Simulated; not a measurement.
# Rh3Cr3As3, a composed functional: a self-consistent calculation at fixed positions

Program: an electronic-structure code (development build), plane waves with its own PAW datasets. The cell matches entry 1008980 of the Crystallography Open Database, at 1.027 times its volume per atom.

## Input

Lengths are in Å, energies in eV and positions fractional. Keys for the starting density, mixing and convergence are left out.

```yaml
crystal:
  lattice:
    - [6.441306, 0.0, 0.0]
    - [-3.220653, 5.578338, 0.0]
    - [0.0, 0.0, 3.751374]
  atoms:
    - { symbol: Rh, position: [0.261, 0.0, 0.0] }
    - { symbol: Rh, position: [0.739, 0.739, 0.0] }
    - { symbol: Rh, position: [0.0, 0.261, 0.0] }
    - { symbol: Cr, position: [0.588, 0.0, 0.5] }
    - { symbol: Cr, position: [0.412, 0.412, 0.5] }
    - { symbol: Cr, position: [0.0, 0.588, 0.5] }
    - { symbol: As, position: [0.0, 0.0, 0.5] }
    - { symbol: As, position: [0.3333, 0.6667, 0.0] }
    - { symbol: As, position: [0.6667, 0.3333, 0.0] }
kpoints:
  mp_grid: { grid: [2, 2, 3], shift: [0, 0, 0] }
magnetization:
  spin_polarized: false
scf:
  occupations: { method: fermi_dirac }
hamiltonian:
  pseudopotentials: { kind: paw }
  xc: { exchange: pbesol, correlation: pbesol, exx: { coeff: 0.136 } }
basis:
  ecutwfc: 420
```

## Result

The hybrid ran on the mesh above. Its free energy and density were then corrected to a 3×3×5 mesh, by adding the change that a PBEsol run showed between the two meshes.

- Free energy: -43566.3558 eV per cell, -4840.7062 eV per atom (its zero depends on the PAW datasets)
- Valence electrons: 138
- k-points at the start of the run: 6
- Spin: not polarised

Electrons near each atom are the smooth valence density's integral over a sphere (radii in Å: Rh 1.40, Cr 1.40, As 1.40). The spheres may overlap, only waves up to 11 Å⁻¹ are summed, and the values aren't ionic charges.

| Atom | Electrons |
|---|---|
| Rh 1 | 16.52 |
| Rh 2 | 16.52 |
| Rh 3 | 16.52 |
| Cr 4 | 13.16 |
| Cr 5 | 13.16 |
| Cr 6 | 13.16 |
| As 7 | 14.51 |
| As 8 | 14.52 |
| As 9 | 14.52 |

Long-wave Fourier components of the smooth valence density, as its integral over the cell times exp(-iG·r), in electrons:

| h k l | d, Å | Re | Im |
|---|---|---|---|
| 0 1 0 | 5.578 | 4.10 | 0.00 |
| 1 0 0 | 5.578 | 4.10 | 0.00 |
| 1 -1 0 | 5.578 | 4.09 | 0.00 |
| 0 0 1 | 3.751 | 17.1 | 0.00 |
| 1 1 0 | 3.221 | 6.20 | -5.21 |
| 1 -2 0 | 3.221 | 6.20 | -5.21 |
| 2 -1 0 | 3.221 | 6.20 | 5.21 |
| 0 1 1 | 3.113 | -4.35 | 0.00 |
| 0 1 -1 | 3.113 | -4.35 | 0.00 |
| 1 0 1 | 3.113 | -4.35 | 0.00 |
| 1 0 -1 | 3.113 | -4.35 | 0.00 |
| 1 -1 1 | 3.113 | -4.36 | 0.00 |
| 1 -1 -1 | 3.113 | -4.36 | 0.00 |
| 0 2 0 | 2.789 | 6.95 | 0.00 |

This state isn't known to be the ground state.
